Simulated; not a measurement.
# Cu4GeMg, PBE: a self-consistent calculation at fixed positions

Program: an electronic-structure code (development build), plane waves with its own PAW datasets. The cell is a known structure type with other elements put in, then strained and with its atoms displaced. It was generated, and needn't be a real material.

## Input

Lengths are in Å, energies in eV and positions fractional. Keys for the starting density, mixing and convergence are left out.

```yaml
crystal:
  lattice:
    - [-0.030416, 3.502051, 3.525607]
    - [3.530913, -0.024445, 3.519636]
    - [3.515463, 3.48063, -0.008995]
  atoms:
    - { symbol: Cu, position: [0.650487, 0.578106, 0.586694] }
    - { symbol: Cu, position: [0.177966, 0.568763, 0.66189] }
    - { symbol: Cu, position: [0.639394, 0.557009, 0.181672] }
    - { symbol: Cu, position: [0.601769, 0.179389, 0.635894] }
    - { symbol: Ge, position: [0.955567, 0.938083, 0.057511] }
    - { symbol: Mg, position: [0.334751, 0.20842, 0.225441] }
kpoints:
  mp_grid: { grid: [5, 5, 5], shift: [0.0, 0.5, 0.5] }
magnetization:
  spin_polarized: false
scf:
  occupations: { method: fermi_dirac }
  lower_state_search: "off"
hamiltonian:
  pseudopotentials: { kind: paw }
  xc: pbe
basis:
  ecutwfc: 420
```

## Result

- Free energy: -32716.3684 eV per cell, -5452.7281 eV per atom (its zero depends on the PAW datasets)
- Energy extrapolated to zero smearing: -32716.3447 eV per cell
- Valence electrons: 100
- k-points at the start of the run: 63
- Spin: not polarised

Electrons near each atom are the smooth valence density's integral over a sphere (radii in Å: Cu 1.40, Ge 1.40, Mg 1.40). The spheres may overlap, only waves up to 11 Å⁻¹ are summed, and the values aren't ionic charges.

| Atom | Electrons |
|---|---|
| Cu 1 | 19.34 |
| Cu 2 | 19.02 |
| Cu 3 | 19.12 |
| Cu 4 | 19.49 |
| Ge 5 | 12.82 |
| Mg 6 | 9.09 |

Long-wave Fourier components of the smooth valence density, as its integral over the cell times exp(-iG·r), in electrons:

| h k l | d, Å | Re | Im |
|---|---|---|---|
| 1 0 0 | 4.090 | -19.3 | 17.0 |
| 0 1 0 | 4.081 | -25.0 | 1.97 |
| 0 0 1 | 4.057 | -14.7 | 7.90 |
| 1 1 1 | 4.043 | -21.4 | -1.98 |
| 0 1 1 | 3.538 | 18.6 | -1.84 |
| 1 1 0 | 3.527 | 10.9 | 9.30 |
| 1 0 1 | 3.503 | 21.0 | -1.92 |
| 1 -1 0 | 2.506 | 14.6 | -15.8 |
| 1 0 -1 | 2.503 | 11.0 | -3.52 |
| 1 2 1 | 2.493 | 17.1 | 12.9 |
| 0 1 -1 | 2.487 | 14.9 | 8.77 |
| 2 1 1 | 2.485 | 14.3 | 1.78 |
| 1 1 2 | 2.473 | 16.3 | -12.9 |
| 1 -1 -1 | 2.141 | 24.0 | 26.8 |

This state isn't known to be the ground state.
